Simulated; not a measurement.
# Co3NiTa2, r2SCAN with spin-orbit coupling: a self-consistent calculation at fixed positions

Program: an electronic-structure code (development build), plane waves with its own PAW datasets. The cell is a crystal's, with a point defect. It was generated, and needn't be a real material.

## Input

Lengths are in Å, energies in eV and positions fractional. Keys for the starting density, mixing and convergence are left out.

```yaml
crystal:
  lattice:
    - [-0.050059, 3.235995, 3.404064]
    - [3.37157, -0.121668, 3.475673]
    - [3.334241, 3.270274, -0.084338]
  atoms:
    - { symbol: Co, position: [0.632586, 0.625246, 0.624771], spin: 3, spin_axis: [0.71381, 0.70011, -0.01806] }
    - { symbol: Co, position: [0.13337, 0.613465, 0.618056], spin: 3, spin_axis: [0.71381, 0.70011, -0.01806] }
    - { symbol: Co, position: [0.620471, 0.635451, 0.124252], spin: 3, spin_axis: [0.71381, 0.70011, -0.01806] }
    - { symbol: Ni, position: [0.627205, 0.149885, 0.596637], spin: 2, spin_axis: [0.71381, 0.70011, -0.01806] }
    - { symbol: Ta, position: [0.968841, 0.018814, 0.00441] }
    - { symbol: Ta, position: [0.268181, 0.233301, 0.241357] }
kpoints:
  mp_grid: { grid: [5, 5, 5], shift: [0.0, 0.5, 0.0] }
magnetization:
  noncollinear: true
  spin_orbit: true
scf:
  occupations: { method: fermi_dirac }
hamiltonian:
  pseudopotentials: { kind: paw_fr }
  xc: r2scan
basis:
  ecutwfc: 500
```

## Result

- Free energy: -41075.6360 eV per cell, -6845.9393 eV per atom (its zero depends on the PAW datasets)
- Energy extrapolated to zero smearing: -41075.5243 eV per cell
- Valence electrons: 95
- k-points at the start of the run: 125
- Spin: spinor wavefunctions
- Total spin moment of the cell: about (3.4, 3.3, -0.1) μB

Electrons near each atom are the smooth valence density's integral over a sphere (radii in Å: Co 1.39, Ni 1.38, Ta 1.40). The spheres may overlap, only waves up to 11 Å⁻¹ are summed, and the values aren't ionic charges. The spin moments are the program's own, under a smooth weight round each atom that overlaps its neighbours', so an atom can show some of a neighbour's spin and they needn't add up to the total.

| Atom | Electrons | Spin moment (x, y, z), μB |
|---|---|---|
| Co 1 | 17.15 | 1.14, 1.12, -0.03 |
| Co 2 | 17.13 | 1.05, 1.03, -0.03 |
| Co 3 | 17.16 | 1.06, 1.04, -0.03 |
| Ni 4 | 18.23 | 0.07, 0.07, 0.00 |
| Ta 5 | 11.21 | 0.05, 0.05, 0.00 |
| Ta 6 | 11.22 | 0.06, 0.06, 0.00 |

Long-wave Fourier components of the smooth valence density, as its integral over the cell times exp(-iG·r), in electrons:

| h k l | d, Å | Re | Im |
|---|---|---|---|
| 0 1 0 | 4.003 | -11.7 | 8.06 |
| 0 0 1 | 3.942 | -13.8 | 9.44 |
| 1 0 0 | 3.892 | -13.5 | 13.7 |
| 1 1 1 | 3.814 | -11.7 | -12.6 |
| 1 1 0 | 3.479 | 1.00 | 1.56 |
| 0 1 1 | 3.377 | 2.06 | -1.20 |
| 1 0 1 | 3.311 | 1.31 | 0.85 |
| 0 1 -1 | 2.455 | 9.59 | 4.90 |
| 1 0 -1 | 2.429 | 10.3 | -1.79 |
| 1 2 1 | 2.418 | 8.59 | 3.13 |
| 1 -1 0 | 2.396 | 8.26 | 0.64 |
| 2 1 1 | 2.345 | 9.99 | 1.60 |
| 1 1 2 | 2.334 | 9.84 | 4.70 |
| 1 2 0 | 2.113 | 22.0 | 13.8 |

This state isn't known to be the ground state.
